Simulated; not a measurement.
# Se4Ce2Rb2, RPBE: a self-consistent calculation at fixed positions

Program: an electronic-structure code (development build), plane waves with its own PAW datasets. The cell is disordered. It was generated, and needn't be a real material.

## Input

Lengths are in Å, energies in eV and positions fractional. Keys for the starting density, mixing and convergence are left out.

```yaml
crystal:
  lattice:
    - [6.958575, -1.592231, 1.164112]
    - [1.107579, 7.376356, -0.408869]
    - [0.122731, -0.859191, 5.059805]
  atoms:
    - { symbol: Se, position: [0.296081, 0.424546, 0.60517] }
    - { symbol: Se, position: [0.910999, 0.591543, 0.012722] }
    - { symbol: Se, position: [0.480316, 0.728571, 0.746297] }
    - { symbol: Se, position: [0.576845, 0.471755, 0.947552] }
    - { symbol: Ce, position: [0.903692, 0.356618, 0.445275] }
    - { symbol: Ce, position: [0.316767, 0.123216, 0.928811] }
    - { symbol: Rb, position: [0.224031, 0.765515, 0.342116] }
    - { symbol: Rb, position: [0.819387, 0.000873, 0.866998] }
kpoints:
  mp_grid: { grid: [3, 3, 4], shift: [0.5, 0.0, 0.5] }
magnetization:
  spin_polarized: false
scf:
  occupations: { method: fermi_dirac }
  lower_state_search: "off"
hamiltonian:
  pseudopotentials: { kind: paw }
  xc: rpbe
basis:
  ecutwfc: 420
```

## Result

- Free energy: -41621.3405 eV per cell, -5202.6676 eV per atom (its zero depends on the PAW datasets)
- Energy extrapolated to zero smearing: -41620.9556 eV per cell
- Valence electrons: 106
- k-points at the start of the run: 18
- Spin: not polarised

Electrons near each atom are the smooth valence density's integral over a sphere (radii in Å: Se 1.40, Ce 1.40, Rb 1.40). The spheres may overlap, only waves up to 11 Å⁻¹ are summed, and the values aren't ionic charges.

| Atom | Electrons |
|---|---|
| Se 1 | 14.95 |
| Se 2 | 15.00 |
| Se 3 | 15.08 |
| Se 4 | 14.99 |
| Ce 5 | 9.31 |
| Ce 6 | 9.32 |
| Rb 7 | 7.54 |
| Rb 8 | 7.51 |

Long-wave Fourier components of the smooth valence density, as its integral over the cell times exp(-iG·r), in electrons:

| h k l | d, Å | Re | Im |
|---|---|---|---|
| 0 1 0 | 7.289 | -33.1 | 6.32 |
| 1 0 0 | 7.053 | -11.1 | -5.36 |
| 1 -1 0 | 5.168 | 6.23 | 1.86 |
| 1 1 0 | 4.974 | 1.29 | -8.56 |
| 0 0 1 | 4.905 | 15.9 | 25.5 |
| 0 1 -1 | 4.516 | 1.55 | 11.5 |
| 1 0 1 | 4.483 | -0.55 | -2.79 |
| 1 -1 1 | 4.236 | -8.47 | -11.6 |
| 0 1 1 | 3.734 | -5.01 | 1.84 |
| 1 0 -1 | 3.687 | -5.94 | 39.5 |
| 0 2 0 | 3.645 | 10.2 | 0.77 |
| 2 0 0 | 3.526 | 4.07 | 22.2 |
| 1 1 1 | 3.505 | -3.70 | -4.37 |
| 1 1 -1 | 3.481 | -6.63 | -7.18 |

This state isn't known to be the ground state.
